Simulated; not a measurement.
# Sn3Pd4Gd4, r2SCAN: a self-consistent calculation at fixed positions

Program: an electronic-structure code (development build), plane waves with its own PAW datasets. The cell is a crystal's, with a point defect. It was generated, and needn't be a real material.

## Input

Lengths are in Å, energies in eV and positions fractional. Keys for the starting density, mixing and convergence are left out.

```yaml
crystal:
  lattice:
    - [7.197553, -0.027976, 0.081976]
    - [-0.017771, 4.675217, -0.02813]
    - [0.089559, -0.04838, 7.89785]
  atoms:
    - { symbol: Sn, position: [0.201019, 0.738201, 0.910964] }
    - { symbol: Sn, position: [0.766644, 0.262855, 0.097808] }
    - { symbol: Sn, position: [0.66706, 0.737795, 0.579614] }
    - { symbol: Pd, position: [0.193071, 0.232831, 0.108705] }
    - { symbol: Pd, position: [0.318069, 0.707518, 0.600342] }
    - { symbol: Pd, position: [0.681161, 0.275091, 0.425779] }
    - { symbol: Pd, position: [0.822166, 0.769148, 0.906074] }
    - { symbol: Gd, position: [0.023476, 0.252413, 0.691983] }
    - { symbol: Gd, position: [0.485503, 0.778205, 0.14159] }
    - { symbol: Gd, position: [0.510774, 0.267968, 0.800228] }
    - { symbol: Gd, position: [0.997082, 0.750483, 0.293466] }
kpoints:
  mp_grid: { grid: [3, 4, 3], shift: [0.0, 0.0, 0.0] }
magnetization:
  spin_polarized: false
scf:
  occupations: { method: fermi_dirac, width: 0.0452 }
  lower_state_search: standard
hamiltonian:
  pseudopotentials: { kind: paw }
  xc: r2scan
basis:
  ecutwfc: 500
```

## Result

- Free energy: -83419.0071 eV per cell, -7583.5461 eV per atom (its zero depends on the PAW datasets)
- Energy extrapolated to zero smearing: -83418.9501 eV per cell
- Valence electrons: 186
- k-points at the start of the run: 19
- Spin: not polarised

Electrons near each atom are the smooth valence density's integral over a sphere (radii in Å: Sn 1.40, Pd 1.40, Gd 1.40). The spheres may overlap, only waves up to 11 Å⁻¹ are summed, and the values aren't ionic charges.

| Atom | Electrons |
|---|---|
| Sn 1 | 12.55 |
| Sn 2 | 12.45 |
| Sn 3 | 12.53 |
| Pd 4 | 17.28 |
| Pd 5 | 17.39 |
| Pd 6 | 17.39 |
| Pd 7 | 17.37 |
| Gd 8 | 15.80 |
| Gd 9 | 15.91 |
| Gd 10 | 15.90 |
| Gd 11 | 15.81 |

Long-wave Fourier components of the smooth valence density, as its integral over the cell times exp(-iG·r), in electrons:

| h k l | d, Å | Re | Im |
|---|---|---|---|
| 0 0 1 | 7.896 | 13.7 | 9.00 |
| 1 0 0 | 7.196 | -2.05 | 8.34 |
| 1 0 1 | 5.380 | 12.7 | -14.7 |
| 1 0 -1 | 5.260 | 1.48 | -4.18 |
| 0 1 0 | 4.675 | -4.74 | 10.3 |
| 0 1 -1 | 4.044 | 8.41 | 3.78 |
| 0 1 1 | 4.002 | 7.57 | -5.99 |
| 0 0 2 | 3.948 | 0.44 | -18.5 |
| 1 -1 0 | 3.934 | -7.15 | 1.66 |
| 1 1 0 | 3.907 | 12.7 | -0.77 |
| 2 0 0 | 3.598 | -9.83 | -12.4 |
| 1 -1 1 | 3.553 | 6.16 | 2.66 |
| 1 1 1 | 3.505 | -20.6 | 3.20 |
| 1 1 -1 | 3.498 | -14.5 | 2.93 |

This state isn't known to be the ground state.
